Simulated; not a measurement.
# BTi, PBE0: a self-consistent calculation at fixed positions

Program: an electronic-structure code (development build), plane waves with its own PAW datasets. The cell is a known structure type with other elements put in, then strained and with its atoms displaced. It was generated, and needn't be a real material.

## Input

Lengths are in Å, energies in eV and positions fractional. Keys for the starting density, mixing and convergence are left out.

```yaml
crystal:
  lattice:
    - [2.758418, 0.040372, -0.011345]
    - [0.040372, 2.784779, -0.037772]
    - [-0.011345, -0.037772, 2.898423]
  atoms:
    - { symbol: B, position: [0.021679, 0.019138, 0.97497] }
    - { symbol: Ti, position: [0.531126, 0.53913, 0.422701] }
kpoints:
  mp_grid: { grid: [5, 5, 4], shift: [0, 0, 0] }
magnetization:
  spin_polarized: false
scf:
  occupations: { method: fermi_dirac }
hamiltonian:
  pseudopotentials: { kind: paw }
  xc: pbe0
basis:
  ecutwfc: 420
```

## Result

The hybrid ran on the mesh above. Its free energy and density were then corrected to a 6×6×6 mesh, by adding the change that a PBE run showed between the two meshes.

- Free energy: -2655.1343 eV per cell, -1327.5671 eV per atom (its zero depends on the PAW datasets)
- Valence electrons: 15
- k-points at the start of the run: 51
- Spin: not polarised

Electrons near each atom are the smooth valence density's integral over a sphere (radii in Å: B 1.15, Ti 1.40). The spheres may overlap, only waves up to 11 Å⁻¹ are summed, and the values aren't ionic charges.

| Atom | Electrons |
|---|---|
| B 1 | 2.70 |
| Ti 2 | 11.26 |

Long-wave Fourier components of the smooth valence density, as its integral over the cell times exp(-iG·r), in electrons:

| h k l | d, Å | Re | Im |
|---|---|---|---|
| 0 0 1 | 2.898 | -4.99 | -3.16 |
| 0 1 0 | 2.783 | -5.44 | 1.54 |
| 1 0 0 | 2.757 | -5.47 | 1.16 |
| 0 1 -1 | 2.034 | 4.10 | -3.36 |
| 1 0 -1 | 2.005 | 4.13 | -3.11 |
| 1 0 1 | 1.990 | 4.94 | 1.34 |
| 1 1 0 | 1.988 | 4.69 | -2.12 |
| 0 1 1 | 1.981 | 4.96 | 1.11 |
| 1 -1 0 | 1.931 | 4.84 | 0.22 |
| 1 1 -1 | 1.658 | -2.04 | 2.83 |
| 1 1 1 | 1.621 | -3.42 | -0.16 |
| 1 -1 1 | 1.617 | -2.92 | -1.77 |
| 1 -1 -1 | 1.597 | -3.06 | 1.44 |
| 0 0 2 | 1.449 | 1.60 | 2.32 |

This state isn't known to be the ground state.
